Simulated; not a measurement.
# FeSc3C4, PBE: a self-consistent calculation at fixed positions

Program: an electronic-structure code (development build), plane waves with its own PAW datasets. The cell matches entry 4109720 of the Crystallography Open Database, at 1.007 times its volume per atom.

## Input

Lengths are in Å, energies in eV and positions fractional. Keys for the starting density, mixing and convergence are left out.

```yaml
crystal:
  lattice:
    - [0.0, 4.391908, 0.0]
    - [3.376671, 0.0, 0.0]
    - [1.688336, 2.195954, -6.061901]
  atoms:
    - { symbol: Fe, position: [0.0, 0.5, 0.0] }
    - { symbol: Sc, position: [0.5, 0.0, 0.0] }
    - { symbol: Sc, position: [0.81111, 0.81111, 0.37778] }
    - { symbol: Sc, position: [0.18889, 0.18889, 0.62222] }
    - { symbol: C, position: [0.4598, 0.6252, 0.7496] }
    - { symbol: C, position: [0.7906, 0.6252, 0.7496] }
    - { symbol: C, position: [0.5402, 0.3748, 0.2504] }
    - { symbol: C, position: [0.2094, 0.3748, 0.2504] }
kpoints:
  mp_grid: { grid: [4, 6, 3], shift: [0.0, 0.0, 0.5] }
magnetization:
  spin_polarized: false
scf:
  occupations: { method: fermi_dirac }
  lower_state_search: "off"
hamiltonian:
  pseudopotentials: { kind: paw }
  xc: pbe
basis:
  ecutwfc: 420
```

## Result

- Free energy: -11895.2743 eV per cell, -1486.9093 eV per atom (its zero depends on the PAW datasets)
- Energy extrapolated to zero smearing: -11895.2183 eV per cell
- Valence electrons: 65
- k-points at the start of the run: 38
- Spin: not polarised

Electrons near each atom are the smooth valence density's integral over a sphere (radii in Å: Fe 1.40, Sc 1.40, C 1.06). The spheres may overlap, only waves up to 11 Å⁻¹ are summed, and the values aren't ionic charges.

| Atom | Electrons |
|---|---|
| Fe 1 | 16.19 |
| Sc 2 | 9.99 |
| Sc 3 | 9.87 |
| Sc 4 | 9.87 |
| C 5 | 4.11 |
| C 6 | 4.11 |
| C 7 | 4.11 |
| C 8 | 4.11 |

Long-wave Fourier components of the smooth valence density, as its integral over the cell times exp(-iG·r), in electrons:

| h k l | d, Å | Re | Im |
|---|---|---|---|
| 0 0 1 | 6.062 | 10.5 | 0.00 |
| 1 0 0 | 4.129 | 7.03 | 0.00 |
| 1 0 1 | 4.129 | 7.03 | 0.00 |
| 0 1 0 | 3.253 | -7.32 | 0.00 |
| 0 1 1 | 3.253 | -7.32 | 0.00 |
| 0 0 2 | 3.031 | 8.91 | 0.00 |
| 1 0 2 | 2.974 | -3.16 | 0.00 |
| 1 0 -1 | 2.974 | -3.16 | 0.00 |
| 1 1 1 | 2.677 | -0.68 | 0.00 |
| 1 -1 0 | 2.677 | -0.68 | 0.00 |
| 0 1 2 | 2.591 | -9.19 | 0.00 |
| 0 1 -1 | 2.591 | -9.19 | 0.00 |
| 1 1 0 | 2.449 | -22.8 | 0.00 |
| 1 1 2 | 2.449 | -22.8 | 0.00 |

This state isn't known to be the ground state.
